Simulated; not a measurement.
# O8TaRb3, a composed functional: a self-consistent calculation at fixed positions

Program: an electronic-structure code (development build), plane waves with its own PAW datasets. The cell is a slab in vacuum. It was generated, and needn't be a real material.

## Input

Lengths are in Å, energies in eV and positions fractional. Keys for the starting density, mixing and convergence are left out.

```yaml
crystal:
  lattice:
    - [6.442016, 0.0, 0.0]
    - [-0.819412, 10.991103, 0.0]
    - [0.0, 0.0, 19.46005358]
  atoms:
    - { symbol: O, position: [0.264632, 0.795, 0.45877445] }
    - { symbol: O, position: [0.852443, 0.497499, 0.47134608] }
    - { symbol: O, position: [0.933426, 0.14772, 0.49454457] }
    - { symbol: O, position: [0.478235, 0.35308, 0.51666726] }
    - { symbol: Ta, position: [0.805243, 0.325859, 0.52368391] }
    - { symbol: Rb, position: [0.4561, 0.587481, 0.4478991] }
    - { symbol: O, position: [0.152812, 0.907177, 0.47647429] }
    - { symbol: O, position: [0.034845, 0.454569, 0.48397715] }
    - { symbol: O, position: [0.8209, 0.200511, 0.43679222] }
    - { symbol: O, position: [0.482161, 0.248049, 0.54611838] }
    - { symbol: Rb, position: [0.968185, 0.697626, 0.56320778] }
    - { symbol: Rb, position: [0.6275, 0.952392, 0.48374408] }
kpoints:
  mp_grid: { grid: [3, 2, 1], shift: [0.5, 0.5, 0.0] }
magnetization:
  spin_polarized: false
scf:
  occupations: { method: fermi_dirac }
  lower_state_search: "off"
hamiltonian:
  pseudopotentials: { kind: paw }
  xc: { exchange: r2scan, correlation: pbe }
efield:
  axis: 3
  dipole_correction: true
basis:
  ecutwfc: 500
```

## Result

- Free energy: -24309.6169 eV per cell, -2025.8014 eV per atom (its zero depends on the PAW datasets)
- Energy extrapolated to zero smearing: -24309.4784 eV per cell
- Valence electrons: 88
- k-points at the start of the run: 3
- Spin: not polarised

Electrons near each atom are the smooth valence density's integral over a sphere (radii in Å: O 0.95, Ta 1.40, Rb 1.40). The spheres may overlap, only waves up to 11 Å⁻¹ are summed, and the values aren't ionic charges.

| Atom | Electrons |
|---|---|
| O 1 | 5.57 |
| O 2 | 5.93 |
| O 3 | 5.62 |
| O 4 | 5.94 |
| Ta 5 | 10.95 |
| Rb 6 | 7.47 |
| O 7 | 5.50 |
| O 8 | 5.92 |
| O 9 | 5.60 |
| O 10 | 5.92 |
| Rb 11 | 7.46 |
| Rb 12 | 7.46 |

Long-wave Fourier components of the smooth valence density, as the integral over the cell of the density times exp(-iG·r), in electrons:

| h k l | d, Å | Re | Im |
|---|---|---|---|
| 0 0 1 | 19.460 | -84.4 | -2.90 |
| 0 1 0 | 10.991 | -10.2 | -10.4 |
| 0 0 2 | 9.730 | 74.4 | 5.64 |
| 0 1 1 | 9.570 | 11.6 | 9.30 |
| 0 1 -1 | 9.570 | 7.66 | 11.6 |
| 0 1 2 | 7.285 | -12.0 | -8.49 |
| 0 1 -2 | 7.285 | -3.89 | -12.7 |
| 0 0 3 | 6.487 | -60.1 | -7.97 |
| 1 0 0 | 6.424 | 7.02 | 13.2 |
| 1 0 1 | 6.100 | -7.98 | -11.7 |
| 1 0 -1 | 6.100 | -5.46 | -13.6 |
| 1 -1 0 | 5.735 | -21.6 | -5.82 |
| 0 1 3 | 5.586 | 12.1 | 7.92 |
| 0 1 -3 | 5.586 | -0.71 | 13.3 |

This state isn't known to be the ground state.
